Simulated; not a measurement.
# Lu2As2O8, r2SCAN: a self-consistent calculation at fixed positions

Program: an electronic-structure code (development build), plane waves with its own PAW datasets. The cell is disordered. It was generated, and needn't be a real material.

## Input

Lengths are in Å, energies in eV and positions fractional. Keys for the starting density, mixing and convergence are left out.

```yaml
crystal:
  lattice:
    - [5.112783, 0.13121, 0.204636]
    - [-0.357221, 6.923769, 0.37751]
    - [0.213166, 0.128052, 4.662343]
  atoms:
    - { symbol: Lu, position: [0.354994, 0.698816, 0.950943] }
    - { symbol: Lu, position: [0.881879, 0.547004, 0.511186] }
    - { symbol: As, position: [0.612621, 0.309575, 0.040738] }
    - { symbol: As, position: [0.634944, 0.971298, 0.309969] }
    - { symbol: O, position: [0.227514, 0.861704, 0.443815] }
    - { symbol: O, position: [0.038911, 0.125985, 0.253919] }
    - { symbol: O, position: [0.941555, 0.981322, 0.61648] }
    - { symbol: O, position: [0.578874, 0.224634, 0.565005] }
    - { symbol: O, position: [0.855729, 0.804475, 0.985339] }
    - { symbol: O, position: [0.038871, 0.379487, 0.03135] }
    - { symbol: O, position: [0.300289, 0.349377, 0.740663] }
    - { symbol: O, position: [0.151358, 0.101027, 0.859291] }
kpoints:
  mp_grid: { grid: [4, 3, 4], shift: [0.5, 0.5, 0.5] }
magnetization:
  spin_polarized: false
scf:
  occupations: { method: fermi_dirac }
  lower_state_search: "off"
hamiltonian:
  pseudopotentials: { kind: paw }
  xc: r2scan
basis:
  ecutwfc: 500
```

## Result

- Free energy: -43742.8743 eV per cell, -3645.2395 eV per atom (its zero depends on the PAW datasets)
- Energy extrapolated to zero smearing: -43742.7746 eV per cell
- Valence electrons: 128
- k-points at the start of the run: 24
- Spin: not polarised

Electrons near each atom are the smooth valence density's integral over a sphere (radii in Å: Lu 1.40, As 1.40, O 0.95). The spheres may overlap, only waves up to 11 Å⁻¹ are summed, and the values aren't ionic charges.

| Atom | Electrons |
|---|---|
| Lu 1 | 22.58 |
| Lu 2 | 22.53 |
| As 3 | 13.80 |
| As 4 | 13.85 |
| O 5 | 5.46 |
| O 6 | 5.32 |
| O 7 | 5.33 |
| O 8 | 5.45 |
| O 9 | 5.49 |
| O 10 | 5.48 |
| O 11 | 5.39 |
| O 12 | 5.29 |

Long-wave Fourier components of the smooth valence density, as its integral over the cell times exp(-iG·r), in electrons:

| h k l | d, Å | Re | Im |
|---|---|---|---|
| 0 1 0 | 6.918 | -7.23 | 6.80 |
| 1 0 0 | 5.097 | 0.91 | 6.62 |
| 0 0 1 | 4.636 | 6.21 | 0.42 |
| 1 -1 0 | 4.165 | -16.5 | -3.09 |
| 1 1 0 | 4.045 | 4.80 | -1.44 |
| 0 1 1 | 4.005 | -4.56 | -11.4 |
| 0 1 -1 | 3.714 | -0.07 | 13.5 |
| 1 0 1 | 3.591 | -5.68 | -18.2 |
| 0 2 0 | 3.459 | -1.61 | -2.81 |
| 1 0 -1 | 3.288 | -34.3 | -22.8 |
| 1 1 1 | 3.243 | 30.3 | 6.64 |
| 1 -1 1 | 3.135 | 9.41 | 32.6 |
| 1 -1 -1 | 3.063 | 0.08 | 13.5 |
| 1 -2 0 | 2.904 | 29.9 | 27.2 |

This state isn't known to be the ground state.
